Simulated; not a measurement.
# P3Ag3Ca2, r2SCAN: a self-consistent calculation at fixed positions

Program: an electronic-structure code (development build), plane waves with its own PAW datasets. The cell is a crystal's, with a point defect. It was generated, and needn't be a real material.

## Input

Lengths are in Å, energies in eV and positions fractional. Keys for the starting density, mixing and convergence are left out.

```yaml
crystal:
  lattice:
    - [7.024868, -0.000312, -1.9e-05]
    - [-3.512705, 6.080458, 0.00038]
    - [-1.1e-05, 0.000254, 4.160056]
  atoms:
    - { symbol: P, position: [0.390194, 0.673983, 0.934565] }
    - { symbol: P, position: [0.702077, 0.365513, 0.02095] }
    - { symbol: Ag, position: [0.254229, 0.981638, 0.015642] }
    - { symbol: Ag, position: [0.745917, 0.750507, 0.943406] }
    - { symbol: Ag, position: [0.967181, 0.225784, 0.990608] }
    - { symbol: Ca, position: [0.602247, 0.010774, 0.458548] }
    - { symbol: Ca, position: [0.493531, 0.461414, 0.493605] }
    - { symbol: P, position: [0.98976, 0.968104, 0.46118] }
kpoints:
  mp_grid: { grid: [3, 3, 4], shift: [0.0, 0.0, 0.0] }
magnetization:
  spin_polarized: false
scf:
  occupations: { method: tetrahedron }
  lower_state_search: "off"
hamiltonian:
  pseudopotentials: { kind: paw }
  xc: r2scan
basis:
  ecutwfc: 500
```

## Result

- Free energy: -28734.7789 eV per cell, -3591.8474 eV per atom (its zero depends on the PAW datasets)
- Valence electrons: 92
- k-points at the start of the run: 19
- Spin: not polarised

Electrons near each atom are the smooth valence density's integral over a sphere (radii in Å: P 1.39, Ag 1.40, Ca 1.40). The spheres may overlap, only waves up to 11 Å⁻¹ are summed, and the values aren't ionic charges.

| Atom | Electrons |
|---|---|
| P 1 | 4.58 |
| P 2 | 4.46 |
| Ag 3 | 17.99 |
| Ag 4 | 18.37 |
| Ag 5 | 18.03 |
| Ca 6 | 8.52 |
| Ca 7 | 8.58 |
| P 8 | 4.38 |

Long-wave Fourier components of the smooth valence density, as its integral over the cell times exp(-iG·r), in electrons:

| h k l | d, Å | Re | Im |
|---|---|---|---|
| 1 -1 0 | 6.083 | 15.7 | 3.45 |
| 1 0 0 | 6.083 | 0.47 | 9.65 |
| 0 1 0 | 6.080 | 19.0 | 0.96 |
| 0 0 1 | 4.160 | 33.4 | 2.65 |
| 2 -1 0 | 3.512 | -15.6 | 22.6 |
| 1 -2 0 | 3.511 | -21.1 | -21.2 |
| 1 1 0 | 3.511 | 0.31 | -22.7 |
| 1 -1 -1 | 3.434 | 8.11 | -6.55 |
| 1 0 1 | 3.434 | 14.6 | 0.34 |
| 1 -1 1 | 3.434 | 2.60 | 4.41 |
| 1 0 -1 | 3.434 | 23.5 | -1.71 |
| 0 1 1 | 3.434 | 6.21 | -0.94 |
| 0 1 -1 | 3.433 | 16.2 | 5.79 |
| 2 -2 0 | 3.042 | -5.63 | -3.97 |

This state isn't known to be the ground state.
